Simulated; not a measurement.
# Sb2S2Hf2, PBE: a self-consistent calculation at fixed positions

Program: an electronic-structure code (development build), plane waves with its own PAW datasets. The cell is a known structure type with other elements put in, then strained and with its atoms displaced. It was generated, and needn't be a real material.

## Input

Lengths are in Å, energies in eV and positions fractional. Keys for the starting density, mixing and convergence are left out.

```yaml
crystal:
  lattice:
    - [3.89041, 0.106855, 0.00623]
    - [0.106855, 3.916991, 0.006012]
    - [0.013577, 0.013102, 8.497937]
  atoms:
    - { symbol: Sb, position: [0.944137, 0.454607, 0.636599] }
    - { symbol: Sb, position: [0.53249, 0.97984, 0.375543] }
    - { symbol: S, position: [0.971747, 0.023854, 0.004324] }
    - { symbol: S, position: [0.523888, 0.479744, 0.011599] }
    - { symbol: Hf, position: [0.084773, 0.470478, 0.311072] }
    - { symbol: Hf, position: [0.520447, 0.02508, 0.72278] }
kpoints:
  mp_grid: { grid: [5, 5, 2], shift: [0.0, 0.0, 0.5] }
magnetization:
  spin_polarized: false
scf:
  occupations: { method: fermi_dirac }
  lower_state_search: "off"
hamiltonian:
  pseudopotentials: { kind: paw }
  xc: pbe
basis:
  ecutwfc: 420
```

## Result

- Free energy: -46215.9106 eV per cell, -7702.6518 eV per atom (its zero depends on the PAW datasets)
- Energy extrapolated to zero smearing: -46215.8906 eV per cell
- Valence electrons: 94
- k-points at the start of the run: 25
- Spin: not polarised

Electrons near each atom are the smooth valence density's integral over a sphere (radii in Å: Sb 1.40, S 1.32, Hf 1.40). The spheres may overlap, only waves up to 11 Å⁻¹ are summed, and the values aren't ionic charges.

| Atom | Electrons |
|---|---|
| Sb 1 | 13.52 |
| Sb 2 | 13.47 |
| S 3 | 5.11 |
| S 4 | 5.11 |
| Hf 5 | 23.98 |
| Hf 6 | 23.98 |

Long-wave Fourier components of the smooth valence density, as its integral over the cell times exp(-iG·r), in electrons:

| h k l | d, Å | Re | Im |
|---|---|---|---|
| 0 0 1 | 8.498 | -21.4 | 1.61 |
| 0 0 2 | 4.249 | -28.1 | 6.78 |
| 0 1 0 | 3.913 | 0.42 | -9.55 |
| 1 0 0 | 3.886 | -3.04 | -0.56 |
| 0 1 1 | 3.558 | 5.80 | 23.6 |
| 0 1 -1 | 3.550 | 0.33 | -19.8 |
| 1 0 1 | 3.538 | -14.7 | -19.0 |
| 1 0 -1 | 3.530 | 10.4 | 20.0 |
| 0 1 2 | 2.882 | -4.83 | 4.21 |
| 0 1 -2 | 2.874 | -0.23 | 4.77 |
| 1 0 2 | 2.872 | 12.1 | 4.03 |
| 1 0 -2 | 2.863 | -3.87 | 4.81 |
| 1 1 0 | 2.836 | -42.3 | 6.07 |
| 0 0 3 | 2.833 | 41.3 | -10.0 |

This state isn't known to be the ground state.
